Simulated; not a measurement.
# As3, r2SCAN: a self-consistent calculation at fixed positions

Program: an electronic-structure code (development build), plane waves with its own PAW datasets. The cell is a crystal's, with a point defect. It was generated, and needn't be a real material.

## Input

Lengths are in Å, energies in eV and positions fractional. Keys for the starting density, mixing and convergence are left out.

```yaml
crystal:
  lattice:
    - [-2.530284, 5.099877, 2.543833]
    - [2.531576, -0.004389, 2.553903]
    - [2.522892, 2.544096, 0.004294]
  atoms:
    - { symbol: As, position: [0.010444, 0.99488, 0.987254] }
    - { symbol: As, position: [0.515899, 0.447196, 0.999966] }
    - { symbol: As, position: [0.643586, 0.867772, 0.230125] }
kpoints:
  mp_grid: { grid: [3, 6, 6], shift: [0.5, 0.5, 0.0] }
magnetization:
  spin_polarized: false
scf:
  occupations: { method: fermi_dirac }
  lower_state_search: "off"
hamiltonian:
  pseudopotentials: { kind: paw }
  xc: r2scan
basis:
  ecutwfc: 500
```

## Result

- Free energy: -14589.6774 eV per cell, -4863.2258 eV per atom (its zero depends on the PAW datasets)
- Energy extrapolated to zero smearing: -14589.6442 eV per cell
- Valence electrons: 45
- k-points at the start of the run: 54
- Spin: not polarised

Electrons near each atom are the smooth valence density's integral over a sphere (radii in Å: As 1.40). The spheres may overlap, only waves up to 11 Å⁻¹ are summed, and the values aren't ionic charges.

| Atom | Electrons |
|---|---|
| As 1 | 13.97 |
| As 2 | 14.72 |
| As 3 | 15.03 |

Long-wave Fourier components of the smooth valence density, as its integral over the cell times exp(-iG·r), in electrons:

| h k l | d, Å | Re | Im |
|---|---|---|---|
| 1 0 0 | 5.867 | -8.05 | 10.8 |
| 0 1 0 | 3.076 | 7.31 | 4.49 |
| 1 0 1 | 3.067 | 7.04 | 8.44 |
| 0 1 1 | 3.053 | 8.64 | -8.08 |
| 1 -1 0 | 2.942 | 20.5 | 4.70 |
| 1 1 1 | 2.935 | 19.0 | 12.7 |
| 2 0 0 | 2.934 | 17.1 | -12.8 |
| 0 0 1 | 2.928 | 21.0 | -9.08 |
| 1 1 0 | 2.549 | 8.68 | 2.47 |
| 2 0 1 | 2.548 | 8.74 | -1.23 |
| 1 -1 -1 | 2.527 | 8.21 | -2.74 |
| 2 1 1 | 2.338 | -6.27 | -6.77 |
| 2 -1 0 | 2.334 | -6.36 | -1.14 |
| 1 0 -1 | 2.324 | -7.23 | -4.65 |

This state isn't known to be the ground state.
